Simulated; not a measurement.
# RuH2, PBE0: a self-consistent calculation at fixed positions

Program: an electronic-structure code (development build), plane waves with its own PAW datasets. The system is an isolated atom, molecule or cluster in a periodic box.

## Input

Lengths are in Å, energies in eV and positions fractional. Keys for the starting density, mixing and convergence are left out.

```yaml
crystal:
  lattice:
    - [13.126, 0.0, 0.0]
    - [0.0, 13.126, 0.0]
    - [0.0, 0.0, 13.126]
  atoms:
    - { symbol: Ru, position: [0.5, 0.5, 0.5], spin: 2 }
    - { symbol: H, position: [0.602181388, 0.5, 0.570886348] }
    - { symbol: H, position: [0.397818612, 0.5, 0.570886348] }
kpoints:
  mp_grid: { grid: [1, 1, 1], shift: [0, 0, 0] }
magnetization:
  spin_polarized: true
scf:
  occupations: { method: gaussian, width: 0.1915 }
hamiltonian:
  pseudopotentials: { kind: paw }
  xc: pbe0
basis:
  ecutwfc: 420
```

## Result

- Free energy: -5907.0452 eV per cell, -1969.0151 eV per atom (its zero depends on the PAW datasets)
- Energy extrapolated to zero smearing: -5907.0452 eV per cell
- Valence electrons: 18
- k-points at the start of the run: 1
- Spin: collinear
- Total spin moment of the cell: about 2.0 μB

Electrons near each atom are the smooth valence density's integral over a sphere (radii in Å: Ru 1.40, H 0.66). The spheres may overlap, only waves up to 11 Å⁻¹ are summed, and the values aren't ionic charges. The spin moments are the program's own, from other spheres that don't overlap.

| Atom | Electrons | Spin moment, μB |
|---|---|---|
| Ru 1 | 14.90 | 0.85 |
| H 2 | 0.67 | -0.04 |
| H 3 | 0.67 | -0.04 |

Long-wave Fourier components of the smooth valence density, as its integral over the cell times exp(-iG·r), in electrons:

| h k l | d, Å | Re | Im |
|---|---|---|---|
| 0 0 1 | 13.126 | -17.3 | 1.06 |
| 0 1 0 | 13.126 | -17.5 | 0.00 |
| 1 0 0 | 13.126 | -17.1 | 0.00 |
| 0 1 1 | 9.281 | 16.8 | -1.02 |
| 0 1 -1 | 9.281 | 16.8 | 1.02 |
| 1 0 1 | 9.281 | 16.4 | -0.84 |
| 1 0 -1 | 9.281 | 16.4 | 0.84 |
| 1 1 0 | 9.281 | 16.6 | 0.00 |
| 1 -1 0 | 9.281 | 16.6 | 0.00 |
| 1 1 1 | 7.578 | -16.0 | 0.81 |
| 1 1 -1 | 7.578 | -16.0 | -0.81 |
| 1 -1 1 | 7.578 | -16.0 | 0.81 |
| 1 -1 -1 | 7.578 | -16.0 | -0.81 |
| 0 0 2 | 6.563 | 15.3 | -1.76 |

This state isn't known to be the ground state.
